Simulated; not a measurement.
# Sm4Zn2Ga2O8, r2SCAN: a self-consistent calculation at fixed positions

Program: an electronic-structure code (development build), plane waves with its own PAW datasets. The cell is a known structure type with other elements put in, then strained and with its atoms displaced. It was generated, and needn't be a real material.

## Input

Lengths are in Å, energies in eV and positions fractional. Keys for the starting density, mixing and convergence are left out.

```yaml
crystal:
  lattice:
    - [7.634477, -0.038809, -0.109924]
    - [-0.030074, 5.892519, 0.135082]
    - [-0.092002, 0.130166, 5.485515]
  atoms:
    - { symbol: Sm, position: [0.740125, 0.68503, 0.999684] }
    - { symbol: Sm, position: [0.246427, 0.309635, 0.534873] }
    - { symbol: Sm, position: [0.523381, 0.178256, 0.995131] }
    - { symbol: Sm, position: [0.997856, 0.819184, 0.514815] }
    - { symbol: Zn, position: [0.990444, 0.189364, 0.988291] }
    - { symbol: Zn, position: [0.503668, 0.803582, 0.477107] }
    - { symbol: Ga, position: [0.268261, 0.694731, 0.000302] }
    - { symbol: Ga, position: [0.764681, 0.312054, 0.48729] }
    - { symbol: O, position: [0.725843, 0.594183, 0.427122] }
    - { symbol: O, position: [0.210694, 0.42094, 0.920085] }
    - { symbol: O, position: [0.559108, 0.136056, 0.426361] }
    - { symbol: O, position: [0.033973, 0.847658, 0.961334] }
    - { symbol: O, position: [0.93863, 0.237702, 0.35992] }
    - { symbol: O, position: [0.432285, 0.778819, 0.836456] }
    - { symbol: O, position: [0.28236, 0.692131, 0.291274] }
    - { symbol: O, position: [0.77497, 0.285778, 0.818694] }
kpoints:
  mp_grid: { grid: [3, 3, 4], shift: [0.0, 0.5, 0.0] }
magnetization:
  spin_polarized: false
scf:
  occupations: { method: fermi_dirac, width: 0.0125 }
hamiltonian:
  pseudopotentials: { kind: paw }
  xc: r2scan
basis:
  ecutwfc: 500
```

## Result

- Free energy: -51800.8693 eV per cell, -3237.5543 eV per atom (its zero depends on the PAW datasets)
- Energy extrapolated to zero smearing: -51800.8664 eV per cell
- Valence electrons: 162
- k-points at the start of the run: 19
- Spin: not polarised

Electrons near each atom are the smooth valence density's integral over a sphere (radii in Å: Sm 1.40, Zn 1.40, Ga 1.40, O 0.95). The spheres may overlap, only waves up to 11 Å⁻¹ are summed, and the values aren't ionic charges.

| Atom | Electrons |
|---|---|
| Sm 1 | 13.80 |
| Sm 2 | 13.80 |
| Sm 3 | 13.85 |
| Sm 4 | 13.75 |
| Zn 5 | 11.48 |
| Zn 6 | 11.46 |
| Ga 7 | 15.00 |
| Ga 8 | 14.63 |
| O 9 | 5.82 |
| O 10 | 5.78 |
| O 11 | 5.71 |
| O 12 | 5.69 |
| O 13 | 5.89 |
| O 14 | 5.87 |
| O 15 | 5.89 |
| O 16 | 5.80 |

Long-wave Fourier components of the smooth valence density, as its integral over the cell times exp(-iG·r), in electrons:

| h k l | d, Å | Re | Im |
|---|---|---|---|
| 1 0 0 | 7.631 | -0.11 | 4.02 |
| 0 1 0 | 5.888 | -3.99 | 0.80 |
| 0 0 1 | 5.479 | 1.12 | 1.95 |
| 1 -1 0 | 4.682 | -11.6 | 6.67 |
| 1 1 0 | 4.641 | 10.5 | -3.43 |
| 1 0 -1 | 4.517 | -3.20 | -8.32 |
| 1 0 1 | 4.387 | 2.67 | -6.04 |
| 0 1 1 | 4.107 | 4.04 | 6.99 |
| 0 1 -1 | 3.921 | -2.98 | 7.05 |
| 2 0 0 | 3.816 | -4.80 | 1.57 |
| 1 -1 -1 | 3.662 | -1.03 | 0.51 |
| 1 1 1 | 3.573 | 2.70 | 3.17 |
| 1 1 -1 | 3.511 | 7.04 | 7.19 |
| 1 -1 1 | 3.465 | -1.07 | 7.67 |

This state isn't known to be the ground state.
